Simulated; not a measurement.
# CrWRb2F6, a composed functional: a self-consistent calculation at fixed positions

Program: an electronic-structure code (development build), plane waves with its own PAW datasets. The cell is a known structure type with other elements put in, then strained and with its atoms displaced. It was generated, and needn't be a real material.

## Input

Lengths are in Å, energies in eV and positions fractional. Keys for the starting density, mixing and convergence are left out.

```yaml
crystal:
  lattice:
    - [-0.002785, 6.063562, 0.018981]
    - [6.076434, -0.002785, -0.011542]
    - [3.045004, 3.016937, -4.307155]
  atoms:
    - { symbol: Cr, position: [0.017362, 0.020942, 0.981242] }
    - { symbol: W, position: [0.520492, 0.4987, 0.966155] }
    - { symbol: Rb, position: [0.72409, 0.218241, 0.532715] }
    - { symbol: Rb, position: [0.248002, 0.753108, 0.507669] }
    - { symbol: F, position: [0.284489, 0.825197, 0.96916] }
    - { symbol: F, position: [0.791245, 0.746201, 0.010924] }
    - { symbol: F, position: [0.736931, 0.206361, 0.989015] }
    - { symbol: F, position: [0.165439, 0.255087, 0.019427] }
    - { symbol: F, position: [0.219422, 0.218701, 0.602485] }
    - { symbol: F, position: [0.794422, 0.769572, 0.417723] }
kpoints:
  mp_grid: { grid: [4, 4, 4], shift: [0.5, 0.0, 0.5] }
magnetization:
  spin_polarized: false
scf:
  occupations: { method: fermi_dirac, width: 0.149 }
  lower_state_search: "off"
hamiltonian:
  pseudopotentials: { kind: paw }
  xc: { exchange: { rpw86: 0.5, pbe: 0.5 }, correlation: lda }
basis:
  ecutwfc: 420
```

## Result

- Free energy: -25505.2390 eV per cell, -2550.5239 eV per atom (its zero depends on the PAW datasets)
- Energy extrapolated to zero smearing: -25504.7977 eV per cell
- Valence electrons: 88
- k-points at the start of the run: 32
- Spin: not polarised

Electrons near each atom are the smooth valence density's integral over a sphere (radii in Å: Cr 1.40, W 1.40, Rb 1.40, F 0.96). The spheres may overlap, only waves up to 11 Å⁻¹ are summed, and the values aren't ionic charges.

| Atom | Electrons |
|---|---|
| Cr 1 | 15.05 |
| W 2 | 12.04 |
| Rb 3 | 7.51 |
| Rb 4 | 7.48 |
| F 5 | 6.73 |
| F 6 | 6.71 |
| F 7 | 6.74 |
| F 8 | 6.76 |
| F 9 | 6.86 |
| F 10 | 6.75 |

Long-wave Fourier components of the smooth valence density, as its integral over the cell times exp(-iG·r), in electrons:

| h k l | d, Å | Re | Im |
|---|---|---|---|
| 0 1 1 | 4.976 | 9.36 | -2.42 |
| 1 0 0 | 4.974 | 6.05 | 0.76 |
| 0 1 0 | 4.958 | 8.66 | -1.81 |
| 1 0 1 | 4.945 | 8.83 | -1.20 |
| 0 0 1 | 4.311 | 23.5 | 5.99 |
| 1 -1 0 | 4.294 | 20.7 | -0.89 |
| 1 1 1 | 4.290 | 20.8 | -2.72 |
| 1 -1 -1 | 3.053 | 15.0 | 1.13 |
| 1 1 0 | 3.043 | 13.8 | -4.58 |
| 1 1 2 | 3.038 | 16.8 | 4.25 |
| 0 2 1 | 3.038 | 16.2 | 2.65 |
| 2 0 1 | 3.032 | 17.5 | -3.89 |
| 1 -1 1 | 3.031 | 15.2 | 0.91 |
| 1 0 -1 | 2.603 | -1.96 | 1.60 |

This state isn't known to be the ground state.
